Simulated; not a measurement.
# Re2S2, a composed functional: a self-consistent calculation at fixed positions

Program: an electronic-structure code (development build), plane waves with its own PAW datasets. The cell is a known structure type with other elements put in, at an estimated volume. It was generated, and needn't be a real material.

## Input

Lengths are in Å, energies in eV and positions fractional. Keys for the starting density, mixing and convergence are left out.

```yaml
crystal:
  lattice:
    - [3.83996, 0.0, 0.0]
    - [-1.91998, 3.325508, 0.0]
    - [0.0, 0.0, 6.288969]
  atoms:
    - { symbol: Re, position: [0.3333, 0.6667, 0.0], spin: 2.0 }
    - { symbol: Re, position: [0.6666, 0.3333, 0.5], spin: 2.0 }
    - { symbol: S, position: [0.3333, 0.6667, 0.3748] }
    - { symbol: S, position: [0.6666, 0.3333, 0.8748] }
kpoints:
  mp_grid: { grid: [3, 3, 2], shift: [0, 0, 0] }
magnetization:
  spin_polarized: true
scf:
  occupations: { method: fermi_dirac }
hamiltonian:
  pseudopotentials: { kind: paw }
  xc:
    exchange: pbe
    correlation: pbe
    exx: { coeff: 0.35, omega: 0.188 }
basis:
  ecutwfc: 420
```

## Result

The hybrid ran on the mesh above. Its free energy and density were then corrected to a 5×5×3 mesh, by adding the change that a PBE run showed between the two meshes.

- Free energy: -23542.2672 eV per cell, -5885.5668 eV per atom (its zero depends on the PAW datasets)
- Valence electrons: 42
- k-points at the start of the run: 8
- Spin: collinear
- Total spin moment of the cell: about 0.1 μB

Electrons near each atom are the smooth valence density's integral over a sphere (radii in Å: Re 1.40, S 1.32). The spheres may overlap, only waves up to 11 Å⁻¹ are summed, and the values aren't ionic charges. The spin moments are the program's own, from other spheres that don't overlap.

| Atom | Electrons | Spin moment, μB |
|---|---|---|
| Re 1 | 13.69 | 0.03 |
| Re 2 | 13.69 | 0.03 |
| S 3 | 5.78 | 0.00 |
| S 4 | 5.78 | 0.00 |

Long-wave Fourier components of the smooth valence density, as its integral over the cell times exp(-iG·r), in electrons:

| h k l | d, Å | Re | Im |
|---|---|---|---|
| 0 1 0 | 3.325 | -12.1 | 0.00 |
| 1 0 0 | 3.325 | -12.1 | 0.00 |
| 1 -1 0 | 3.325 | -12.1 | 0.00 |
| 0 0 2 | 3.144 | 17.2 | 5.56 |
| 0 1 1 | 2.940 | 3.05 | 10.9 |
| 0 1 -1 | 2.940 | -3.05 | 10.9 |
| 1 0 1 | 2.940 | -3.04 | -10.9 |
| 1 0 -1 | 2.940 | 3.05 | -10.9 |
| 1 -1 1 | 2.940 | 3.04 | 10.9 |
| 1 -1 -1 | 2.940 | -3.05 | 10.9 |
| 0 1 2 | 2.285 | -5.82 | -1.24 |
| 0 1 -2 | 2.285 | -5.82 | 1.24 |
| 1 0 2 | 2.285 | -5.83 | -1.24 |
| 1 0 -2 | 2.285 | -5.83 | 1.24 |

This state isn't known to be the ground state.
